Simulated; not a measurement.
# Mo4S8Al, r2SCAN: a self-consistent calculation at fixed positions

Program: an electronic-structure code (development build), plane waves with its own PAW datasets. The cell is strained, with displaced atoms. It was generated, and needn't be a real material.

## Input

Lengths are in Å, energies in eV and positions fractional. Keys for the starting density, mixing and convergence are left out.

```yaml
crystal:
  lattice:
    - [6.740501, 0.014452, -0.072193]
    - [3.344633, 5.855733, -0.179263]
    - [3.277005, 1.806406, 5.428569]
  atoms:
    - { symbol: Mo, position: [0.401968, 0.413646, 0.402677] }
    - { symbol: S, position: [0.645242, 0.629887, 0.643746] }
    - { symbol: S, position: [0.654651, 0.643609, 0.086643] }
    - { symbol: S, position: [0.089893, 0.646805, 0.639843] }
    - { symbol: S, position: [0.646708, 0.107001, 0.635144] }
    - { symbol: Al, position: [0.011439, 0.991668, 0.008818] }
    - { symbol: S, position: [0.147414, 0.134952, 0.607054] }
    - { symbol: S, position: [0.606594, 0.152617, 0.111858] }
    - { symbol: S, position: [0.147162, 0.610356, 0.142793] }
    - { symbol: S, position: [0.118234, 0.147689, 0.128475] }
    - { symbol: Mo, position: [0.411915, 0.403804, 0.804913] }
    - { symbol: Mo, position: [0.803975, 0.40545, 0.394304] }
    - { symbol: Mo, position: [0.375505, 0.820168, 0.424431] }
kpoints:
  mp_grid: { grid: [3, 3, 3], shift: [0.5, 0.5, 0.0] }
magnetization:
  spin_polarized: false
scf:
  occupations: { method: fermi_dirac }
  lower_state_search: "off"
hamiltonian:
  pseudopotentials: { kind: paw }
  xc: r2scan
basis:
  ecutwfc: 500
```

## Result

- Free energy: -27668.6332 eV per cell, -2128.3564 eV per atom (its zero depends on the PAW datasets)
- Energy extrapolated to zero smearing: -27668.5436 eV per cell
- Valence electrons: 107
- k-points at the start of the run: 14
- Spin: not polarised

Electrons near each atom are the smooth valence density's integral over a sphere (radii in Å: Mo 1.40, S 1.32, Al 1.40). The spheres may overlap, only waves up to 11 Å⁻¹ are summed, and the values aren't ionic charges.

| Atom | Electrons |
|---|---|
| Mo 1 | 13.10 |
| S 2 | 5.71 |
| S 3 | 5.58 |
| S 4 | 5.73 |
| S 5 | 5.76 |
| Al 6 | 2.91 |
| S 7 | 5.60 |
| S 8 | 5.56 |
| S 9 | 5.61 |
| S 10 | 5.62 |
| Mo 11 | 13.19 |
| Mo 12 | 13.17 |
| Mo 13 | 12.97 |

Long-wave Fourier components of the smooth valence density, as the integral over the cell of the density times exp(-iG·r), in electrons:

| h k l | d, Å | Re | Im |
|---|---|---|---|
| 0 1 0 | 5.600 | -22.6 | -8.64 |
| 0 0 1 | 5.506 | -21.9 | -6.94 |
| 1 0 0 | 5.506 | -20.7 | -8.97 |
| 1 1 1 | 5.415 | -21.2 | 10.3 |
| 1 1 0 | 4.875 | 13.7 | -0.54 |
| 1 0 1 | 4.779 | 9.90 | -0.34 |
| 0 1 1 | 4.657 | 8.76 | -0.93 |
| 0 1 -1 | 3.458 | 4.45 | -1.98 |
| 1 -1 0 | 3.377 | 3.31 | -2.78 |
| 2 1 1 | 3.369 | 4.28 | -3.20 |
| 1 0 -1 | 3.368 | 4.09 | 4.26 |
| 1 2 1 | 3.367 | 4.14 | 1.27 |
| 1 1 2 | 3.295 | 3.76 | -0.60 |
| 1 2 0 | 2.950 | 4.76 | -11.3 |

This state isn't known to be the ground state.
